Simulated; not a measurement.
# Tl3Y3Mg3, r2SCAN: a self-consistent calculation at fixed positions

Program: an electronic-structure code (development build), plane waves with its own PAW datasets. The cell is strained, with displaced atoms. It was generated, and needn't be a real material.

## Input

Lengths are in Å, energies in eV and positions fractional. Keys for the starting density, mixing and convergence are left out.

```yaml
crystal:
  lattice:
    - [3.816305, 6.586782, 0.062522]
    - [-4.066353, 6.731147, -0.167078]
    - [0.140682, -0.036987, 4.524036]
  atoms:
    - { symbol: Tl, position: [0.331667, 0.313967, 0.551251] }
    - { symbol: Tl, position: [0.683259, 0.650629, 0.527336] }
    - { symbol: "Y", position: [0.577682, 0.429349, 0.979156] }
    - { symbol: "Y", position: [0.438891, 0.991992, 0.029671] }
    - { symbol: "Y", position: [0.01228, 0.572107, 0.940132] }
    - { symbol: Tl, position: [0.023052, 0.019892, 0.02252] }
    - { symbol: Mg, position: [0.257737, 0.751778, 0.507076] }
    - { symbol: Mg, position: [0.759242, 0.984868, 0.509011] }
    - { symbol: Mg, position: [0.995316, 0.249742, 0.490712] }
kpoints:
  mp_grid: { grid: [3, 3, 4], shift: [0.5, 0.0, 0.5] }
magnetization:
  spin_polarized: false
scf:
  occupations: { method: cold, width: 0.1477 }
  lower_state_search: "off"
hamiltonian:
  pseudopotentials: { kind: paw }
  xc: r2scan
basis:
  ecutwfc: 500
```

## Result

- Free energy: -51737.2075 eV per cell, -5748.5786 eV per atom (its zero depends on the PAW datasets)
- Energy extrapolated to zero smearing: -51737.2108 eV per cell
- Valence electrons: 102
- k-points at the start of the run: 18
- Spin: not polarised

Electrons near each atom are the smooth valence density's integral over a sphere (radii in Å: Tl 1.40, Y 1.40, Mg 1.40). The spheres may overlap, only waves up to 11 Å⁻¹ are summed, and the values aren't ionic charges.

| Atom | Electrons |
|---|---|
| Tl 1 | 11.56 |
| Tl 2 | 11.55 |
| Y 3 | 8.73 |
| Y 4 | 8.75 |
| Y 5 | 8.78 |
| Tl 6 | 11.49 |
| Mg 7 | 8.86 |
| Mg 8 | 8.86 |
| Mg 9 | 8.99 |

Long-wave Fourier components of the smooth valence density, as the integral over the cell of the density times exp(-iG·r), in electrons:

| h k l | d, Å | Re | Im |
|---|---|---|---|
| 0 1 0 | 6.883 | 1.96 | -1.26 |
| 1 0 0 | 6.668 | 2.76 | -0.73 |
| 1 1 0 | 6.655 | 0.25 | -3.99 |
| 0 0 1 | 4.518 | -12.3 | 6.10 |
| 1 -1 0 | 3.934 | 11.0 | 2.95 |
| 1 2 0 | 3.926 | 8.97 | 3.78 |
| 0 1 -1 | 3.885 | 4.41 | 6.08 |
| 1 0 1 | 3.818 | 2.62 | -2.74 |
| 2 1 0 | 3.806 | 10.5 | -6.75 |
| 1 1 -1 | 3.763 | 8.91 | 2.52 |
| 1 1 1 | 3.713 | 1.31 | -4.20 |
| 0 1 1 | 3.678 | 3.44 | -7.66 |
| 1 0 -1 | 3.667 | 2.17 | -1.07 |
| 0 2 0 | 3.442 | 5.41 | -1.74 |

This state isn't known to be the ground state.
